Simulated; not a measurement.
# ReO6Ba2Ca, PBE: a self-consistent calculation at fixed positions

Program: an electronic-structure code (development build), plane waves with its own PAW datasets. The cell is strained, with displaced atoms. It was generated, and needn't be a real material.

## Input

Lengths are in Å, energies in eV and positions fractional. Keys for the starting density, mixing and convergence are left out.

```yaml
crystal:
  lattice:
    - [0.001844, 4.129833, 4.126588]
    - [4.13313, -0.00175, 4.130183]
    - [4.128319, 4.128616, 0.00306]
  atoms:
    - { symbol: Re, position: [0.004956, 0.984417, 0.98728] }
    - { symbol: O, position: [0.730669, 0.215868, 0.215035] }
    - { symbol: O, position: [0.223452, 0.741022, 0.275312] }
    - { symbol: O, position: [0.23692, 0.770965, 0.761659] }
    - { symbol: O, position: [0.774544, 0.253595, 0.784468] }
    - { symbol: O, position: [0.266706, 0.172543, 0.781465] }
    - { symbol: O, position: [0.771431, 0.798009, 0.240203] }
    - { symbol: Ba, position: [0.223058, 0.224752, 0.288808] }
    - { symbol: Ba, position: [0.794423, 0.715289, 0.752916] }
    - { symbol: Ca, position: [0.507956, 0.49571, 0.538661] }
kpoints:
  mp_grid: { grid: [4, 4, 4], shift: [0.0, 0.5, 0.0] }
magnetization:
  spin_polarized: false
scf:
  occupations: { method: fermi_dirac }
  lower_state_search: "off"
hamiltonian:
  pseudopotentials: { kind: paw }
  xc: pbe
basis:
  ecutwfc: 420
```

## Result

- Free energy: -27996.3588 eV per cell, -2799.6359 eV per atom (its zero depends on the PAW datasets)
- Energy extrapolated to zero smearing: -27996.2845 eV per cell
- Valence electrons: 81
- k-points at the start of the run: 32
- Spin: not polarised

Electrons near each atom are the smooth valence density's integral over a sphere (radii in Å: Re 1.40, O 0.95, Ba 1.40, Ca 1.40). The spheres may overlap, only waves up to 11 Å⁻¹ are summed, and the values aren't ionic charges.

| Atom | Electrons |
|---|---|
| Re 1 | 15.42 |
| O 2 | 5.73 |
| O 3 | 5.66 |
| O 4 | 5.85 |
| O 5 | 5.84 |
| O 6 | 5.75 |
| O 7 | 5.85 |
| Ba 8 | 7.40 |
| Ba 9 | 7.42 |
| Ca 10 | 8.95 |

Long-wave Fourier components of the smooth valence density, as the integral over the cell of the density times exp(-iG·r), in electrons:

| h k l | d, Å | Re | Im |
|---|---|---|---|
| 0 1 0 | 4.772 | 8.82 | 1.27 |
| 1 1 1 | 4.769 | 11.7 | 3.49 |
| 1 0 0 | 4.766 | 8.06 | -0.19 |
| 0 0 1 | 4.764 | 5.69 | 2.75 |
| 1 0 1 | 4.130 | 16.8 | 2.22 |
| 0 1 1 | 4.130 | 16.9 | -2.96 |
| 1 1 0 | 4.127 | 17.9 | 1.09 |
| 1 2 1 | 2.921 | 13.3 | -1.46 |
| 1 -1 0 | 2.921 | 9.83 | -5.16 |
| 0 1 -1 | 2.920 | 11.9 | 0.32 |
| 1 1 2 | 2.919 | 11.8 | -2.53 |
| 2 1 1 | 2.919 | 10.7 | 4.60 |
| 1 0 -1 | 2.917 | 10.4 | 2.59 |
| 0 2 1 | 2.492 | 2.50 | 2.95 |

This state isn't known to be the ground state.
